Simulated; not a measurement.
# C2Li2, PBE: a self-consistent calculation at fixed positions

Program: an electronic-structure code (development build), plane waves with its own PAW datasets. The cell is strained, with displaced atoms. It was generated, and needn't be a real material.

## Input

Lengths are in Å, energies in eV and positions fractional. Keys for the starting density, mixing and convergence are left out.

```yaml
crystal:
  lattice:
    - [-1.817599, 2.439514, 2.710974]
    - [3.613197, -0.003677, -0.011515]
    - [1.812734, 2.4964, -2.764815]
  atoms:
    - { symbol: C, position: [0.140331, 0.037239, 0.122125] }
    - { symbol: C, position: [0.86966, 0.004152, 0.906153] }
    - { symbol: Li, position: [0.794332, 0.260374, 0.267515] }
    - { symbol: Li, position: [0.20902, 0.662706, 0.740015] }
kpoints:
  mp_grid: { grid: [5, 6, 5], shift: [0.0, 0.0, 0.0] }
magnetization:
  spin_polarized: false
scf:
  occupations: { method: fermi_dirac }
  lower_state_search: "off"
hamiltonian:
  pseudopotentials: { kind: paw }
  xc: pbe
basis:
  ecutwfc: 420
```

## Result

- Free energy: -910.7363 eV per cell, -227.6841 eV per atom (its zero depends on the PAW datasets)
- Energy extrapolated to zero smearing: -910.7363 eV per cell
- Valence electrons: 14
- k-points at the start of the run: 76
- Spin: not polarised

Electrons near each atom are the smooth valence density's integral over a sphere (radii in Å: C 1.06, Li 1.40). The spheres may overlap, only waves up to 11 Å⁻¹ are summed, and the values aren't ionic charges.

| Atom | Electrons |
|---|---|
| C 1 | 4.38 |
| C 2 | 4.38 |
| Li 3 | 2.90 |
| Li 4 | 3.03 |

Long-wave Fourier components of the smooth valence density, as its integral over the cell times exp(-iG·r), in electrons:

| h k l | d, Å | Re | Im |
|---|---|---|---|
| 0 0 1 | 3.703 | 4.10 | -0.39 |
| 1 0 0 | 3.623 | 4.73 | -0.13 |
| 1 -1 -1 | 3.022 | 5.29 | 0.85 |
| 0 1 0 | 3.005 | 3.74 | -0.95 |
| 1 -1 0 | 2.918 | -0.20 | 1.25 |
| 0 1 1 | 2.912 | -0.15 | -1.44 |
| 1 0 -1 | 2.732 | 0.83 | 0.19 |
| 1 0 1 | 2.467 | 3.30 | -0.12 |
| 1 -1 -2 | 2.011 | 4.84 | -0.05 |
| 0 1 -1 | 2.002 | 4.85 | 0.66 |
| 2 -1 -1 | 1.986 | 4.35 | -0.48 |
| 1 1 0 | 1.975 | 3.79 | 0.34 |
| 0 1 2 | 1.921 | 1.60 | 0.17 |
| 1 -1 1 | 1.920 | 0.48 | -0.02 |

This state isn't known to be the ground state.
